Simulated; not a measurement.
# IrCd2Na3O6, a composed functional: a self-consistent calculation at fixed positions

Program: an electronic-structure code (development build), plane waves with its own PAW datasets. The cell is strained, with displaced atoms. It was generated, and needn't be a real material.

## Input

Lengths are in Å, energies in eV and positions fractional. Keys for the starting density, mixing and convergence are left out.

```yaml
crystal:
  lattice:
    - [2.903353, 4.985022, 0.021287]
    - [2.92111, -4.995301, -0.00732]
    - [1.983244, -0.019161, -5.449945]
  atoms:
    - { symbol: Ir, position: [0.982135, 0.977961, 0.997651] }
    - { symbol: Cd, position: [0.654915, 0.317423, 0.02844] }
    - { symbol: Cd, position: [0.370866, 0.659241, 0.966104] }
    - { symbol: Na, position: [0.523821, 0.513551, 0.485644] }
    - { symbol: Na, position: [0.85306, 0.173922, 0.494929] }
    - { symbol: Na, position: [0.173721, 0.826721, 0.474365] }
    - { symbol: O, position: [0.65129, 0.949944, 0.156926] }
    - { symbol: O, position: [0.102384, 0.379741, 0.775502] }
    - { symbol: O, position: [0.384324, 0.071545, 0.772277] }
    - { symbol: O, position: [0.972691, 0.639761, 0.213618] }
    - { symbol: O, position: [0.751439, 0.778922, 0.805292] }
    - { symbol: O, position: [0.237122, 0.222693, 0.206877] }
kpoints:
  mp_grid: { grid: [4, 4, 4], shift: [0.5, 0.5, 0.0] }
magnetization:
  spin_polarized: false
scf:
  occupations: { method: fermi_dirac, width: 0.0202 }
  lower_state_search: "off"
hamiltonian:
  pseudopotentials: { kind: paw }
  xc: { exchange: r2scan, correlation: pbesol }
basis:
  ecutwfc: 500
```

## Result

- Free energy: -36405.4124 eV per cell, -3033.7844 eV per atom (its zero depends on the PAW datasets)
- Energy extrapolated to zero smearing: -36405.4052 eV per cell
- Valence electrons: 120
- k-points at the start of the run: 32
- Spin: not polarised

Electrons near each atom are the smooth valence density's integral over a sphere (radii in Å: Ir 1.40, Cd 1.40, Na 1.40, O 0.95). The spheres may overlap, only waves up to 11 Å⁻¹ are summed, and the values aren't ionic charges.

| Atom | Electrons |
|---|---|
| Ir 1 | 16.11 |
| Cd 2 | 18.72 |
| Cd 3 | 19.00 |
| Na 4 | 8.32 |
| Na 5 | 8.33 |
| Na 6 | 8.40 |
| O 7 | 5.76 |
| O 8 | 5.62 |
| O 9 | 5.57 |
| O 10 | 5.62 |
| O 11 | 5.78 |
| O 12 | 5.65 |

Long-wave Fourier components of the smooth valence density, as its integral over the cell times exp(-iG·r), in electrons:

| h k l | d, Å | Re | Im |
|---|---|---|---|
| 0 0 1 | 5.455 | 33.8 | -0.57 |
| 1 -1 0 | 4.990 | 4.08 | 2.99 |
| 0 1 0 | 4.805 | 1.26 | 0.95 |
| 1 0 0 | 4.799 | -4.04 | 1.95 |
| 0 1 1 | 4.304 | -2.69 | 0.95 |
| 1 0 1 | 4.284 | -3.04 | 1.27 |
| 1 -1 -1 | 3.692 | 9.34 | 1.54 |
| 1 -1 1 | 3.671 | -6.65 | 4.79 |
| 1 0 -1 | 3.169 | -12.2 | 6.78 |
| 0 1 -1 | 3.164 | 2.64 | 1.48 |
| 1 1 1 | 2.870 | 13.8 | 3.07 |
| 1 -2 0 | 2.845 | 13.8 | -5.87 |
| 2 -1 0 | 2.842 | 9.97 | -1.11 |
| 0 1 2 | 2.754 | -14.9 | -1.28 |

This state isn't known to be the ground state.
